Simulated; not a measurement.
# Mn2Pt6, a composed functional +U: a self-consistent calculation at fixed positions

Program: an electronic-structure code (development build), plane waves with its own PAW datasets. The cell is a known structure type with other elements put in, at an estimated volume. It was generated, and needn't be a real material.

## Input

Lengths are in Å, energies in eV and positions fractional. Keys for the starting density, mixing and convergence are left out.

```yaml
crystal:
  lattice:
    - [3.832527, 0.0, 3.832527]
    - [0.0, 3.832527, 0.0]
    - [3.832527, 0.0, -3.832527]
  atoms:
    - { symbol: Mn, position: [0.0, 0.0, 0.0], spin: 4.5 }
    - { symbol: Mn, position: [0.5, 0.0, 0.5], spin: 4.5 }
    - { symbol: Pt, position: [0.25, 0.5, 0.75], spin: 0.0 }
    - { symbol: Pt, position: [0.75, 0.5, 0.25], spin: 0.0 }
    - { symbol: Pt, position: [0.0, 0.0, 0.5], spin: 0.0 }
    - { symbol: Pt, position: [0.5, 0.0, 0.0], spin: 0.0 }
    - { symbol: Pt, position: [0.25, 0.5, 0.25], spin: 0.0 }
    - { symbol: Pt, position: [0.75, 0.5, 0.75], spin: 0.0 }
kpoints:
  mp_grid: { grid: [4, 5, 4], shift: [0.5, 0.0, 0.5] }
magnetization:
  spin_polarized: true
scf:
  occupations: { method: fermi_dirac }
hamiltonian:
  pseudopotentials: { kind: paw }
  xc: { exchange: { pbe: 0.41, rpbe: 0.59 }, correlation: vwn5 }
  hubbard:
    projectors: all-electron-ortho-atomic
    sites: [{ species: Mn, l: d, u_eff: 1.51 }]
basis:
  ecutwfc: 420
```

## Result

- Free energy: -83595.8742 eV per cell, -10449.4843 eV per atom (its zero depends on the PAW datasets)
- Energy extrapolated to zero smearing: -83595.7776 eV per cell
- Valence electrons: 138
- k-points at the start of the run: 9
- Spin: collinear
- Total spin moment of the cell: about 8.5 μB

Electrons near each atom are the smooth valence density's integral over a sphere (radii in Å: Mn 1.40, Pt 1.40). The spheres may overlap, only waves up to 11 Å⁻¹ are summed, and the values aren't ionic charges. The spin moments are the program's own, from other spheres that don't overlap.

| Atom | Electrons | Spin moment, μB |
|---|---|---|
| Mn 1 | 14.54 | 3.92 |
| Mn 2 | 14.54 | 3.92 |
| Pt 3 | 17.30 | 0.10 |
| Pt 4 | 17.30 | 0.10 |
| Pt 5 | 17.30 | 0.11 |
| Pt 6 | 17.30 | 0.11 |
| Pt 7 | 17.30 | 0.10 |
| Pt 8 | 17.30 | 0.10 |

Long-wave Fourier components of the smooth valence density, as its integral over the cell times exp(-iG·r), in electrons:

| h k l | d, Å | Re | Im |
|---|---|---|---|
| 1 0 -1 | 3.833 | -2.61 | 0.00 |
| 0 1 0 | 3.833 | -2.60 | 0.00 |
| 1 0 1 | 3.833 | -2.61 | 0.00 |
| 0 0 2 | 2.710 | -0.22 | 0.00 |
| 1 1 -1 | 2.710 | -0.22 | 0.00 |
| 1 -1 -1 | 2.710 | -0.22 | 0.00 |
| 1 1 1 | 2.710 | -0.22 | 0.00 |
| 1 -1 1 | 2.710 | -0.22 | 0.00 |
| 2 0 0 | 2.710 | -0.22 | 0.00 |
| 0 1 2 | 2.213 | 61.8 | 0.00 |
| 0 1 -2 | 2.213 | 61.8 | 0.00 |
| 2 1 0 | 2.213 | 61.8 | 0.00 |
| 2 -1 0 | 2.213 | 61.8 | 0.00 |
| 2 0 -2 | 1.916 | 49.9 | 0.00 |

This state isn't known to be the ground state.
